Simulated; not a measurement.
# Ga4Cd2S8Se, PBE: a self-consistent calculation at fixed positions

Program: an electronic-structure code (development build), plane waves with its own PAW datasets. The cell is a crystal's, with a point defect. It was generated, and needn't be a real material.

## Input

Lengths are in Å, energies in eV and positions fractional. Keys for the starting density, mixing and convergence are left out.

```yaml
crystal:
  lattice:
    - [-2.972692, 2.82581, 5.27105]
    - [5.814495, -0.110036, -0.011542]
    - [2.752619, 8.661056, -5.4945]
  atoms:
    - { symbol: Ga, position: [0.209235, 0.440179, 0.269086] }
    - { symbol: Ga, position: [0.813763, 0.55376, 0.726287] }
    - { symbol: Ga, position: [0.145043, 0.276853, 0.636008] }
    - { symbol: Ga, position: [0.635545, 0.232619, 0.115268] }
    - { symbol: Cd, position: [0.989006, 0.96408, 0.010566] }
    - { symbol: Cd, position: [0.470213, 0.955168, 0.50396] }
    - { symbol: S, position: [0.314222, 0.437241, 0.061184] }
    - { symbol: S, position: [0.840059, 0.385212, 0.552469] }
    - { symbol: S, position: [0.162261, 0.131722, 0.423836] }
    - { symbol: S, position: [0.654072, 0.05309, 0.917497] }
    - { symbol: S, position: [0.070308, 0.87095, 0.803622] }
    - { symbol: S, position: [0.616512, 0.87846, 0.2892] }
    - { symbol: S, position: [0.452287, 0.620577, 0.70134] }
    - { symbol: S, position: [0.907983, 0.613944, 0.215871] }
    - { symbol: Se, position: [0.123522, 0.529626, 0.83137] }
kpoints:
  mp_grid: { grid: [3, 4, 2], shift: [0.0, 0.5, 0.0] }
magnetization:
  spin_polarized: false
scf:
  occupations: { method: fermi_dirac }
  lower_state_search: "off"
hamiltonian:
  pseudopotentials: { kind: paw }
  xc: pbe
basis:
  ecutwfc: 420
```

## Result

- Free energy: -44327.9165 eV per cell, -2955.1944 eV per atom (its zero depends on the PAW datasets)
- Energy extrapolated to zero smearing: -44327.8582 eV per cell
- Valence electrons: 156
- k-points at the start of the run: 12
- Spin: not polarised

Electrons near each atom are the smooth valence density's integral over a sphere (radii in Å: Ga 1.40, Cd 1.40, S 1.32, Se 1.40). The spheres may overlap, only waves up to 11 Å⁻¹ are summed, and the values aren't ionic charges.

| Atom | Electrons |
|---|---|
| Ga 1 | 12.11 |
| Ga 2 | 12.47 |
| Ga 3 | 12.06 |
| Ga 4 | 11.76 |
| Cd 5 | 18.72 |
| Cd 6 | 18.64 |
| S 7 | 5.19 |
| S 8 | 5.29 |
| S 9 | 5.42 |
| S 10 | 5.16 |
| S 11 | 5.69 |
| S 12 | 5.15 |
| S 13 | 5.36 |
| S 14 | 5.19 |
| Se 15 | 15.40 |

Long-wave Fourier components of the smooth valence density, as its integral over the cell times exp(-iG·r), in electrons:

| h k l | d, Å | Re | Im |
|---|---|---|---|
| 0 0 1 | 10.265 | 5.08 | 13.2 |
| 1 0 0 | 5.931 | 17.9 | -10.9 |
| 1 0 -1 | 5.318 | 21.8 | -6.83 |
| 0 0 2 | 5.133 | 1.64 | -11.8 |
| 1 -1 -1 | 5.111 | 11.1 | -4.23 |
| 1 -1 0 | 5.096 | -10.8 | 12.0 |
| 0 1 0 | 5.089 | -2.48 | -8.37 |
| 1 0 1 | 4.970 | 25.2 | 26.8 |
| 0 1 1 | 4.941 | -9.76 | -11.5 |
| 0 1 -1 | 4.254 | 8.10 | 14.8 |
| 1 -1 -2 | 4.187 | 10.6 | 3.11 |
| 1 -1 1 | 4.163 | 19.4 | -10.4 |
| 1 0 -2 | 4.040 | -23.9 | -4.18 |
| 0 1 2 | 4.007 | 35.3 | -3.97 |

This state isn't known to be the ground state.
